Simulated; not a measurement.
# Au2Rb2Br6, PBE: a self-consistent calculation at fixed positions

Program: an electronic-structure code (development build), plane waves with its own PAW datasets. The cell is a known structure type with other elements put in, then strained and with its atoms displaced. It was generated, and needn't be a real material.

## Input

Lengths are in Å, energies in eV and positions fractional. Keys for the starting density, mixing and convergence are left out.

```yaml
crystal:
  lattice:
    - [3.645366, 6.398942, 0.030491]
    - [-3.697188, 6.428861, 0.024553]
    - [0.005072, 0.027145, 6.254205]
  atoms:
    - { symbol: Au, position: [0.045606, 0.955516, 0.99864] }
    - { symbol: Au, position: [0.003873, 0.003206, 0.492542] }
    - { symbol: Rb, position: [0.31635, 0.350369, 0.769868] }
    - { symbol: Rb, position: [0.634764, 0.698284, 0.225208] }
    - { symbol: Br, position: [0.144361, 0.663801, 0.2331] }
    - { symbol: Br, position: [0.304983, 0.864381, 0.732688] }
    - { symbol: Br, position: [0.152639, 0.188926, 0.268623] }
    - { symbol: Br, position: [0.858067, 0.319862, 0.740487] }
    - { symbol: Br, position: [0.676413, 0.170178, 0.22589] }
    - { symbol: Br, position: [0.863165, 0.796629, 0.7118] }
kpoints:
  mp_grid: { grid: [3, 3, 3], shift: [0.5, 0.0, 0.5] }
magnetization:
  spin_polarized: false
scf:
  occupations: { method: fermi_dirac }
  lower_state_search: "off"
hamiltonian:
  pseudopotentials: { kind: paw }
  xc: pbe
basis:
  ecutwfc: 420
```

## Result

- Free energy: -49537.9104 eV per cell, -4953.7910 eV per atom (its zero depends on the PAW datasets)
- Energy extrapolated to zero smearing: -49537.8191 eV per cell
- Valence electrons: 98
- k-points at the start of the run: 14
- Spin: not polarised

Electrons near each atom are the smooth valence density's integral over a sphere (radii in Å: Au 1.40, Rb 1.40, Br 1.40). The spheres may overlap, only waves up to 11 Å⁻¹ are summed, and the values aren't ionic charges.

| Atom | Electrons |
|---|---|
| Au 1 | 17.98 |
| Au 2 | 17.94 |
| Rb 3 | 7.44 |
| Rb 4 | 7.43 |
| Br 5 | 6.21 |
| Br 6 | 6.33 |
| Br 7 | 6.12 |
| Br 8 | 6.11 |
| Br 9 | 6.07 |
| Br 10 | 6.10 |

Long-wave Fourier components of the smooth valence density, as its integral over the cell times exp(-iG·r), in electrons:

| h k l | d, Å | Re | Im |
|---|---|---|---|
| 1 1 0 | 6.414 | 30.9 | -0.91 |
| 0 1 0 | 6.395 | 31.4 | 4.43 |
| 1 0 0 | 6.350 | 35.0 | -6.96 |
| 0 0 1 | 6.254 | 0.52 | -0.69 |
| 1 1 1 | 4.497 | -1.28 | 1.15 |
| 0 1 1 | 4.478 | 0.40 | 2.39 |
| 1 0 1 | 4.469 | 1.23 | -1.93 |
| 0 1 -1 | 4.465 | -4.26 | 5.26 |
| 1 1 -1 | 4.458 | 2.06 | 2.19 |
| 1 0 -1 | 4.443 | -6.29 | -5.62 |
| 1 2 0 | 3.708 | 29.1 | -1.06 |
| 2 1 0 | 3.682 | 28.6 | -2.66 |
| 1 -1 0 | 3.671 | 26.9 | -5.76 |
| 2 2 0 | 3.207 | 10.3 | -1.37 |

This state isn't known to be the ground state.
